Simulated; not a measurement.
# Ga12Rh6O7As2Mg2, a composed functional: a self-consistent calculation at fixed positions

Program: an electronic-structure code (development build), plane waves with its own PAW datasets. The cell is a stack of two films. It was generated, and needn't be a real material.

## Input

Lengths are in Å, energies in eV and positions fractional. Keys for the starting density, mixing and convergence are left out.

```yaml
crystal:
  lattice:
    - [5.178674, -0.008016, -0.000136]
    - [-1.363286, -4.981823, 0.01327]
    - [-0.000439, -0.044131, 16.640977]
  atoms:
    - { symbol: Ga, position: [0.706567, 0.899012, 0.139979] }
    - { symbol: Ga, position: [0.142012, 0.485901, 0.34941] }
    - { symbol: Ga, position: [0.635568, 0.074859, 0.551303] }
    - { symbol: Ga, position: [0.170515, 0.567757, 0.177283] }
    - { symbol: Ga, position: [0.595215, 0.099925, 0.380253] }
    - { symbol: Ga, position: [0.051843, 0.661721, 0.579947] }
    - { symbol: Ga, position: [0.611082, 0.419179, 0.085121] }
    - { symbol: Ga, position: [0.029049, 0.932325, 0.286339] }
    - { symbol: Ga, position: [0.477579, 0.527973, 0.49625] }
    - { symbol: Ga, position: [0.223178, 0.825721, 0.029436] }
    - { symbol: Ga, position: [0.677972, 0.35451, 0.239246] }
    - { symbol: Ga, position: [0.094241, 0.929671, 0.441616] }
    - { symbol: Rh, position: [0.316574, 0.07251, 0.157993] }
    - { symbol: Rh, position: [0.710685, 0.600658, 0.364286] }
    - { symbol: Rh, position: [0.181465, 0.194939, 0.575568] }
    - { symbol: Rh, position: [0.104713, 0.291401, 0.045484] }
    - { symbol: Rh, position: [0.519138, 0.831509, 0.262823] }
    - { symbol: Rh, position: [0.971412, 0.401311, 0.459553] }
    - { symbol: O, position: [0.694136, 0.550222, 0.857519] }
    - { symbol: O, position: [0.114246, 0.088972, 0.690728] }
    - { symbol: O, position: [0.478545, 0.688799, 0.687306] }
    - { symbol: O, position: [0.025014, 0.264838, 0.87639] }
    - { symbol: As, position: [0.843285, 0.405711, 0.805109] }
    - { symbol: As, position: [0.334868, 0.894358, 0.736068] }
    - { symbol: O, position: [0.944297, 0.515706, 0.698856] }
    - { symbol: O, position: [0.222613, 0.774173, 0.837716] }
    - { symbol: O, position: [0.59095, 0.159564, 0.768461] }
    - { symbol: Mg, position: [0.378603, 0.529208, 0.938764] }
    - { symbol: Mg, position: [0.920308, 0.890879, 0.945633] }
kpoints:
  mp_grid: { grid: [4, 4, 1], shift: [0.5, 0.0, 0.0] }
magnetization:
  spin_polarized: false
scf:
  occupations: { method: fermi_dirac }
  lower_state_search: "off"
hamiltonian:
  pseudopotentials: { kind: paw }
  xc: { exchange: { b88: 0.32, rpw86: 0.68 }, correlation: pbe }
basis:
  ecutwfc: 420
```

## Result

- Free energy: -101929.0531 eV per cell, -3514.7949 eV per atom (its zero depends on the PAW datasets)
- Energy extrapolated to zero smearing: -101928.8973 eV per cell
- Valence electrons: 350
- k-points at the start of the run: 8
- Spin: not polarised

Electrons near each atom are the smooth valence density's integral over a sphere (radii in Å: Ga 1.40, Rh 1.40, O 0.95, As 1.40, Mg 1.40). The spheres may overlap, only waves up to 11 Å⁻¹ are summed, and the values aren't ionic charges.

| Atom | Electrons |
|---|---|
| Ga 1 | 12.36 |
| Ga 2 | 12.82 |
| Ga 3 | 11.90 |
| Ga 4 | 12.25 |
| Ga 5 | 12.34 |
| Ga 6 | 12.04 |
| Ga 7 | 12.22 |
| Ga 8 | 12.28 |
| Ga 9 | 12.21 |
| Ga 10 | 12.29 |
| Ga 11 | 12.35 |
| Ga 12 | 12.22 |
| Rh 13 | 16.76 |
| Rh 14 | 16.84 |
| Rh 15 | 16.49 |
| Rh 16 | 16.40 |
| Rh 17 | 16.90 |
| Rh 18 | 17.07 |
| O 19 | 6.09 |
| O 20 | 5.60 |
| O 21 | 5.68 |
| O 22 | 5.70 |
| As 23 | 16.87 |
| As 24 | 15.84 |
| O 25 | 5.60 |
| O 26 | 5.64 |
| O 27 | 5.96 |
| Mg 28 | 9.25 |
| Mg 29 | 9.11 |

Long-wave Fourier components of the smooth valence density, as its integral over the cell times exp(-iG·r), in electrons:

| h k l | d, Å | Re | Im |
|---|---|---|---|
| 0 0 1 | 16.641 | -20.3 | -41.7 |
| 0 0 2 | 8.320 | -1.84 | -2.90 |
| 0 0 3 | 5.547 | -15.7 | -15.9 |
| 1 0 0 | 4.997 | 14.3 | -19.7 |
| 0 1 0 | 4.984 | -10.7 | 1.56 |
| 1 0 1 | 4.788 | 3.74 | 6.29 |
| 1 0 -1 | 4.784 | -17.4 | -25.6 |
| 0 1 1 | 4.781 | 9.22 | -0.67 |
| 0 1 -1 | 4.767 | -5.67 | 8.04 |
| 1 0 2 | 4.286 | -6.61 | -5.79 |
| 0 1 2 | 4.286 | -25.9 | -45.2 |
| 1 0 -2 | 4.281 | 59.9 | -29.7 |
| 0 1 -2 | 4.266 | -3.33 | 5.70 |
| 0 0 4 | 4.160 | 5.15 | -16.5 |

This state isn't known to be the ground state.
